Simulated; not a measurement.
# EuBa2SbO6, a composed functional: a self-consistent calculation at fixed positions

Program: an electronic-structure code (development build), plane waves with its own PAW datasets. The cell is a known structure type with other elements put in, at an estimated volume. It was generated, and needn't be a real material.

## Input

Lengths are in Å, energies in eV and positions fractional. Keys for the starting density, mixing and convergence are left out.

```yaml
crystal:
  lattice:
    - [0.0, 4.34433754, 4.34433754]
    - [4.34433754, 0.0, 4.34433754]
    - [4.34433754, 4.34433754, 0.0]
  atoms:
    - { symbol: Eu, position: [0.5, 0.5, 0.5] }
    - { symbol: Ba, position: [0.25, 0.25, 0.25] }
    - { symbol: Ba, position: [0.75, 0.75, 0.75] }
    - { symbol: Sb, position: [0.0, 0.0, 0.0] }
    - { symbol: O, position: [0.765, 0.235, 0.235] }
    - { symbol: O, position: [0.235, 0.765, 0.235] }
    - { symbol: O, position: [0.235, 0.765, 0.765] }
    - { symbol: O, position: [0.765, 0.235, 0.765] }
    - { symbol: O, position: [0.235, 0.235, 0.765] }
    - { symbol: O, position: [0.765, 0.765, 0.235] }
kpoints:
  mp_grid: { grid: [4, 4, 4], shift: [0.0, 0.0, 0.0] }
magnetization:
  spin_polarized: false
scf:
  occupations: { method: tetrahedron }
  lower_state_search: "off"
hamiltonian:
  pseudopotentials: { kind: paw }
  xc: { exchange: pbe, correlation: pbe }
basis:
  ecutwfc: 420
```

## Result

- Free energy: -30558.1867 eV per cell, -3055.8187 eV per atom (its zero depends on the PAW datasets)
- Valence electrons: 88
- k-points at the start of the run: 8
- Spin: not polarised

Electrons near each atom are the smooth valence density's integral over a sphere (radii in Å: Eu 1.40, Ba 1.40, Sb 1.40, O 0.95). The spheres may overlap, only waves up to 11 Å⁻¹ are summed, and the values aren't ionic charges.

| Atom | Electrons |
|---|---|
| Eu 1 | 14.88 |
| Ba 2 | 7.32 |
| Ba 3 | 7.32 |
| Sb 4 | 13.62 |
| O 5 | 5.66 |
| O 6 | 5.66 |
| O 7 | 5.66 |
| O 8 | 5.66 |
| O 9 | 5.66 |
| O 10 | 5.66 |

Long-wave Fourier components of the smooth valence density, as its integral over the cell times exp(-iG·r), in electrons:

| h k l | d, Å | Re | Im |
|---|---|---|---|
| 0 0 1 | 5.016 | 1.59 | 0.00 |
| 0 1 0 | 5.016 | 1.59 | 0.00 |
| 1 0 0 | 5.016 | 1.59 | 0.00 |
| 1 1 1 | 5.016 | 1.59 | 0.00 |
| 0 1 1 | 4.344 | 23.0 | 0.00 |
| 1 0 1 | 4.344 | 23.0 | 0.00 |
| 1 1 0 | 4.344 | 23.0 | 0.00 |
| 0 1 -1 | 3.072 | 16.9 | 0.00 |
| 1 0 -1 | 3.072 | 16.9 | 0.00 |
| 1 1 2 | 3.072 | 16.9 | 0.00 |
| 1 2 1 | 3.072 | 16.9 | 0.00 |
| 1 -1 0 | 3.072 | 16.9 | 0.00 |
| 2 1 1 | 3.072 | 16.9 | 0.00 |
| 0 1 2 | 2.620 | -1.39 | 0.00 |

A later search on this cell and these settings reached a state 2.2 meV per atom lower, so the state above isn't the ground state.
